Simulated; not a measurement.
# Li5O6Re, a composed functional: a self-consistent calculation at fixed positions

Program: an electronic-structure code (development build), plane waves with its own PAW datasets. The cell matches entry 1535231 of the Crystallography Open Database, at 0.981 times its volume per atom.

## Input

Lengths are in Å, energies in eV and positions fractional. Keys for the starting density, mixing and convergence are left out.

```yaml
crystal:
  lattice:
    - [2.51735927, 4.33716579, 0.0]
    - [2.51735927, -4.33716579, 0.0]
    - [1.72850822, 0.0, -4.68785456]
  atoms:
    - { symbol: Li, position: [0.6686, 0.3314, 0.0] }
    - { symbol: Li, position: [0.3314, 0.6686, 0.0] }
    - { symbol: Li, position: [0.8238, 0.1762, 0.5] }
    - { symbol: Li, position: [0.1762, 0.8238, 0.5] }
    - { symbol: O, position: [0.6184, 0.9228, 0.2361] }
    - { symbol: O, position: [0.0772, 0.3816, 0.7639] }
    - { symbol: O, position: [0.3816, 0.0772, 0.7639] }
    - { symbol: O, position: [0.9228, 0.6184, 0.2361] }
    - { symbol: O, position: [0.7756, 0.7756, 0.7723] }
    - { symbol: O, position: [0.2244, 0.2244, 0.2277] }
    - { symbol: Li, position: [0.5, 0.5, 0.5] }
    - { symbol: Re, position: [0.0, 0.0, 0.0] }
kpoints:
  mp_grid: { grid: [4, 4, 4], shift: [0.0, 0.0, 0.5] }
magnetization:
  spin_polarized: false
scf:
  occupations: { method: fermi_dirac }
  lower_state_search: "off"
hamiltonian:
  pseudopotentials: { kind: paw }
  xc:
    exchange: { pbe: { weight: 1.0, kappa: 1.035, mu: 0.2113 } }
    correlation: pbe
basis:
  ecutwfc: 420
```

## Result

- Free energy: -15299.4873 eV per cell, -1274.9573 eV per atom (its zero depends on the PAW datasets)
- Energy extrapolated to zero smearing: -15299.4873 eV per cell
- Valence electrons: 66
- k-points at the start of the run: 20
- Spin: not polarised

Electrons near each atom are the smooth valence density's integral over a sphere (radii in Å: Li 1.40, O 0.95, Re 1.40). The spheres may overlap, only waves up to 11 Å⁻¹ are summed, and the values aren't ionic charges.

| Atom | Electrons |
|---|---|
| Li 1 | 3.63 |
| Li 2 | 3.63 |
| Li 3 | 3.47 |
| Li 4 | 3.47 |
| O 5 | 5.79 |
| O 6 | 5.79 |
| O 7 | 5.79 |
| O 8 | 5.79 |
| O 9 | 5.78 |
| O 10 | 5.78 |
| Li 11 | 3.54 |
| Re 12 | 15.18 |

Long-wave Fourier components of the smooth valence density, as its integral over the cell times exp(-iG·r), in electrons:

| h k l | d, Å | Re | Im |
|---|---|---|---|
| 0 0 1 | 4.688 | 12.2 | 0.00 |
| 1 -1 0 | 4.337 | 11.3 | 0.00 |
| 0 1 0 | 4.149 | 11.2 | 0.00 |
| 1 0 0 | 4.149 | 11.2 | 0.00 |
| 0 1 1 | 3.717 | 9.72 | 0.00 |
| 1 0 1 | 3.717 | 9.72 | 0.00 |
| 1 -1 1 | 3.184 | 7.49 | 0.00 |
| 1 -1 -1 | 3.184 | 7.49 | 0.00 |
| 0 1 -1 | 2.723 | 4.45 | 0.00 |
| 1 0 -1 | 2.723 | 4.45 | 0.00 |
| 1 1 1 | 2.482 | 3.83 | 0.00 |
| 1 -2 0 | 2.466 | 3.96 | 0.00 |
| 2 -1 0 | 2.466 | 3.96 | 0.00 |
| 0 1 2 | 2.373 | 1.33 | 0.00 |

This state isn't known to be the ground state.
